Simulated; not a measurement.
# Rb2I6Pt, r2SCAN: a self-consistent calculation at fixed positions

Program: an electronic-structure code (development build), plane waves with its own PAW datasets. The cell is strained, with displaced atoms. It was generated, and needn't be a real material.

## Input

Lengths are in Å, energies in eV and positions fractional. Keys for the starting density, mixing and convergence are left out.

```yaml
crystal:
  lattice:
    - [-0.001677, 5.625565, 5.617057]
    - [5.598432, -0.00635, 5.621731]
    - [5.603754, 5.63556, -0.011672]
  atoms:
    - { symbol: Rb, position: [0.229134, 0.262048, 0.249461] }
    - { symbol: Rb, position: [0.758608, 0.760565, 0.755386] }
    - { symbol: I, position: [0.216352, 0.275426, 0.769828] }
    - { symbol: I, position: [0.766255, 0.753048, 0.250715] }
    - { symbol: I, position: [0.773761, 0.224232, 0.242457] }
    - { symbol: I, position: [0.232239, 0.752533, 0.754617] }
    - { symbol: I, position: [0.215902, 0.788998, 0.251006] }
    - { symbol: I, position: [0.745774, 0.24778, 0.794654] }
    - { symbol: Pt, position: [0.972951, 0.028889, 0.98165] }
kpoints:
  mp_grid: { grid: [3, 3, 3], shift: [0.0, 0.5, 0.5] }
magnetization:
  spin_polarized: false
scf:
  occupations: { method: fermi_dirac }
  lower_state_search: "off"
hamiltonian:
  pseudopotentials: { kind: paw }
  xc: r2scan
basis:
  ecutwfc: 500
```

## Result

- Free energy: -64267.9631 eV per cell, -7140.8848 eV per atom (its zero depends on the PAW datasets)
- Energy extrapolated to zero smearing: -64267.9511 eV per cell
- Valence electrons: 138
- k-points at the start of the run: 14
- Spin: not polarised

Electrons near each atom are the smooth valence density's integral over a sphere (radii in Å: Rb 1.40, I 1.40, Pt 1.40). The spheres may overlap, only waves up to 11 Å⁻¹ are summed, and the values aren't ionic charges.

| Atom | Electrons |
|---|---|
| Rb 1 | 7.44 |
| Rb 2 | 7.44 |
| I 3 | 15.08 |
| I 4 | 15.08 |
| I 5 | 15.13 |
| I 6 | 15.08 |
| I 7 | 15.09 |
| I 8 | 15.30 |
| Pt 9 | 17.12 |

Long-wave Fourier components of the smooth valence density, as the integral over the cell of the density times exp(-iG·r), in electrons:

| h k l | d, Å | Re | Im |
|---|---|---|---|
| 0 0 1 | 6.500 | 23.1 | 1.09 |
| 0 1 0 | 6.492 | 20.0 | -2.83 |
| 1 0 0 | 6.485 | 28.4 | 3.17 |
| 1 1 1 | 6.482 | 18.0 | 1.17 |
| 1 0 1 | 5.634 | 30.2 | 4.12 |
| 1 1 0 | 5.625 | 30.4 | 2.96 |
| 0 1 1 | 5.602 | 29.1 | -13.9 |
| 0 1 -1 | 3.986 | -0.50 | -3.02 |
| 2 1 1 | 3.975 | -0.76 | 6.12 |
| 1 1 2 | 3.974 | 0.22 | 3.13 |
| 1 0 -1 | 3.972 | -0.47 | 5.51 |
| 1 -1 0 | 3.971 | -0.55 | 5.76 |
| 1 2 1 | 3.967 | -0.90 | -7.21 |
| 1 0 2 | 3.399 | -0.15 | 6.05 |

This state isn't known to be the ground state.
